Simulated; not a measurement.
# NdLi6, a composed functional: a self-consistent calculation at fixed positions

Program: an electronic-structure code (development build), plane waves with its own PAW datasets. The cell is a known structure type with other elements put in, at an estimated volume. It was generated, and needn't be a real material.

## Input

Lengths are in Å, energies in eV and positions fractional. Keys for the starting density, mixing and convergence are left out.

```yaml
crystal:
  lattice:
    - [4.681182, 0.0, 0.0]
    - [0.0, 4.681182, 0.0]
    - [0.0, 0.0, 4.681182]
  atoms:
    - { symbol: Nd, position: [0.0, 0.0, 0.0] }
    - { symbol: Li, position: [0.207, 0.5, 0.5] }
    - { symbol: Li, position: [0.5, 0.207, 0.5] }
    - { symbol: Li, position: [0.793, 0.5, 0.5] }
    - { symbol: Li, position: [0.5, 0.793, 0.5] }
    - { symbol: Li, position: [0.5, 0.5, 0.207] }
    - { symbol: Li, position: [0.5, 0.5, 0.793] }
kpoints:
  mp_grid: { grid: [4, 4, 4], shift: [0.5, 0.5, 0.5] }
magnetization:
  spin_polarized: false
scf:
  occupations: { method: cold, width: 0.0679 }
  lower_state_search: "off"
hamiltonian:
  pseudopotentials: { kind: paw }
  xc:
    exchange: { pbe: { weight: 1.0, kappa: 1.211, mu: 0.1383 } }
    correlation: { pbe: { weight: 1.0, beta: 0.0352 } }
basis:
  ecutwfc: 420
```

## Result

- Free energy: -8474.2833 eV per cell, -1210.6119 eV per atom (its zero depends on the PAW datasets)
- Energy extrapolated to zero smearing: -8474.2593 eV per cell
- Valence electrons: 32
- k-points at the start of the run: 4
- Spin: not polarised

Electrons near each atom are the smooth valence density's integral over a sphere (radii in Å: Nd 1.40, Li 1.40). The spheres may overlap, only waves up to 11 Å⁻¹ are summed, and the values aren't ionic charges.

| Atom | Electrons |
|---|---|
| Nd 1 | 11.38 |
| Li 2 | 3.28 |
| Li 3 | 3.28 |
| Li 4 | 3.28 |
| Li 5 | 3.28 |
| Li 6 | 3.28 |
| Li 7 | 3.28 |

Long-wave Fourier components of the smooth valence density, as its integral over the cell times exp(-iG·r), in electrons:

| h k l | d, Å | Re | Im |
|---|---|---|---|
| 0 0 1 | 4.681 | 1.61 | 0.00 |
| 0 1 0 | 4.681 | 1.61 | 0.00 |
| 1 0 0 | 4.681 | 1.61 | 0.00 |
| 0 1 1 | 3.310 | 9.20 | 0.00 |
| 0 1 -1 | 3.310 | 9.20 | 0.00 |
| 1 0 1 | 3.310 | 9.20 | 0.00 |
| 1 0 -1 | 3.310 | 9.20 | 0.00 |
| 1 1 0 | 3.310 | 9.20 | 0.00 |
| 1 -1 0 | 3.310 | 9.20 | 0.00 |
| 1 1 1 | 2.703 | 8.14 | 0.00 |
| 1 1 -1 | 2.703 | 8.14 | 0.00 |
| 1 -1 1 | 2.703 | 8.14 | 0.00 |
| 1 -1 -1 | 2.703 | 8.14 | 0.00 |
| 0 0 2 | 2.341 | 8.22 | 0.00 |

This state isn't known to be the ground state.
